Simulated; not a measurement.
# K2IrBr6, PBEsol +U: a self-consistent calculation at fixed positions

Program: an electronic-structure code (development build), plane waves with its own PAW datasets. The cell is a known structure type with other elements put in, at an estimated volume. It was generated, and needn't be a real material.

## Input

Lengths are in Å, energies in eV and positions fractional. Keys for the starting density, mixing and convergence are left out.

```yaml
crystal:
  lattice:
    - [0.0, 5.16333539, 5.16333539]
    - [5.16333539, 0.0, 5.16333539]
    - [5.16333539, 5.16333539, 0.0]
  atoms:
    - { symbol: K, position: [0.25, 0.25, 0.25] }
    - { symbol: K, position: [0.75, 0.75, 0.75] }
    - { symbol: Ir, position: [0.0, 0.0, 0.0] }
    - { symbol: Br, position: [0.756, 0.244, 0.244] }
    - { symbol: Br, position: [0.244, 0.756, 0.244] }
    - { symbol: Br, position: [0.244, 0.756, 0.756] }
    - { symbol: Br, position: [0.756, 0.244, 0.756] }
    - { symbol: Br, position: [0.244, 0.244, 0.756] }
    - { symbol: Br, position: [0.756, 0.756, 0.244] }
kpoints:
  mp_grid: { grid: [3, 3, 3], shift: [0.0, 0.0, 0.0] }
magnetization:
  spin_polarized: false
scf:
  occupations: { method: fermi_dirac, width: 0.0593 }
  lower_state_search: "off"
hamiltonian:
  pseudopotentials: { kind: paw }
  xc: pbesol
  hubbard:
    projectors: all-electron-ortho-atomic
    sites: [{ species: Ir, l: d, u_eff: 3.62 }]
basis:
  ecutwfc: 420
```

## Result

- Free energy: -31255.6595 eV per cell, -3472.8511 eV per atom (its zero depends on the PAW datasets)
- Energy extrapolated to zero smearing: -31255.5979 eV per cell
- Valence electrons: 77
- k-points at the start of the run: 4
- Spin: not polarised

Electrons near each atom are the smooth valence density's integral over a sphere (radii in Å: K 1.40, Ir 1.40, Br 1.40). The spheres may overlap, only waves up to 11 Å⁻¹ are summed, and the values aren't ionic charges.

| Atom | Electrons |
|---|---|
| K 1 | 7.78 |
| K 2 | 7.78 |
| Ir 3 | 15.91 |
| Br 4 | 6.04 |
| Br 5 | 6.04 |
| Br 6 | 6.04 |
| Br 7 | 6.04 |
| Br 8 | 6.04 |
| Br 9 | 6.04 |

Eigenvalues of the Hubbard occupation matrices (for one spin):

- Ir 3 5d: 0.52 0.52 0.95 0.95 0.95

Long-wave Fourier components of the smooth valence density, as its integral over the cell times exp(-iG·r), in electrons:

| h k l | d, Å | Re | Im |
|---|---|---|---|
| 0 0 1 | 5.962 | 15.9 | 0.00 |
| 0 1 0 | 5.962 | 15.9 | 0.00 |
| 1 0 0 | 5.962 | 15.9 | 0.00 |
| 1 1 1 | 5.962 | 15.9 | 0.00 |
| 0 1 1 | 5.163 | 10.3 | 0.00 |
| 1 0 1 | 5.163 | 10.3 | 0.00 |
| 1 1 0 | 5.163 | 10.3 | 0.00 |
| 0 1 -1 | 3.651 | 15.5 | 0.00 |
| 1 0 -1 | 3.651 | 15.5 | 0.00 |
| 1 1 2 | 3.651 | 15.5 | 0.00 |
| 1 2 1 | 3.651 | 15.5 | 0.00 |
| 1 -1 0 | 3.651 | 15.5 | 0.00 |
| 2 1 1 | 3.651 | 15.5 | 0.00 |
| 0 1 2 | 3.114 | 10.0 | 0.00 |

This state isn't known to be the ground state.
